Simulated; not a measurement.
# Ni2TbP2, PBE: a self-consistent calculation at fixed positions

Program: an electronic-structure code (development build), plane waves with its own PAW datasets. The cell is strained, with displaced atoms. It was generated, and needn't be a real material.

## Input

Lengths are in Å, energies in eV and positions fractional. Keys for the starting density, mixing and convergence are left out.

```yaml
crystal:
  lattice:
    - [-0.019333, 3.923199, 0.004839]
    - [3.956657, -0.019333, 0.007818]
    - [1.959205, 1.946079, -4.717523]
  atoms:
    - { symbol: Ni, position: [0.735505, 0.248133, 0.482213] }
    - { symbol: Ni, position: [0.270729, 0.772867, 0.476551] }
    - { symbol: Tb, position: [0.00188, 0.019489, 0.997806] }
    - { symbol: P, position: [0.395819, 0.391977, 0.247034] }
    - { symbol: P, position: [0.630374, 0.608917, 0.751997] }
kpoints:
  mp_grid: { grid: [5, 5, 4], shift: [0.5, 0.5, 0.0] }
magnetization:
  spin_polarized: false
scf:
  occupations: { method: methfessel_paxton, width: 0.019 }
  lower_state_search: "off"
hamiltonian:
  pseudopotentials: { kind: paw }
  xc: pbe
basis:
  ecutwfc: 420
```

## Result

- Free energy: -23133.9636 eV per cell, -4626.7927 eV per atom (its zero depends on the PAW datasets)
- Energy extrapolated to zero smearing: -23133.9636 eV per cell
- Valence electrons: 65
- k-points at the start of the run: 51
- Spin: not polarised

Electrons near each atom are the smooth valence density's integral over a sphere (radii in Å: Ni 1.38, Tb 1.40, P 1.39). The spheres may overlap, only waves up to 11 Å⁻¹ are summed, and the values aren't ionic charges.

| Atom | Electrons |
|---|---|
| Ni 1 | 18.10 |
| Ni 2 | 18.06 |
| Tb 3 | 16.95 |
| P 4 | 5.11 |
| P 5 | 4.84 |

Long-wave Fourier components of the smooth valence density, as the integral over the cell of the density times exp(-iG·r), in electrons:

| h k l | d, Å | Re | Im |
|---|---|---|---|
| 0 0 1 | 4.724 | -16.3 | -3.92 |
| 0 1 0 | 3.655 | 11.6 | -1.78 |
| 0 1 1 | 3.644 | 8.26 | -1.58 |
| 1 0 0 | 3.626 | 6.32 | 0.22 |
| 1 0 1 | 3.620 | 12.6 | 0.60 |
| 1 -1 0 | 2.800 | -12.4 | -0.27 |
| 1 1 1 | 2.772 | -12.1 | -2.71 |
| 0 1 -1 | 2.469 | 8.69 | -0.88 |
| 0 1 2 | 2.459 | 12.3 | -0.73 |
| 1 0 -1 | 2.459 | 14.2 | -0.83 |
| 1 0 2 | 2.453 | 9.39 | -0.41 |
| 1 -1 1 | 2.409 | 33.3 | 5.42 |
| 1 -1 -1 | 2.407 | 33.4 | -1.06 |
| 1 1 0 | 2.396 | 33.2 | -3.29 |

This state isn't known to be the ground state. Spin polarisation was switched off, and a magnetic state may lie much lower.
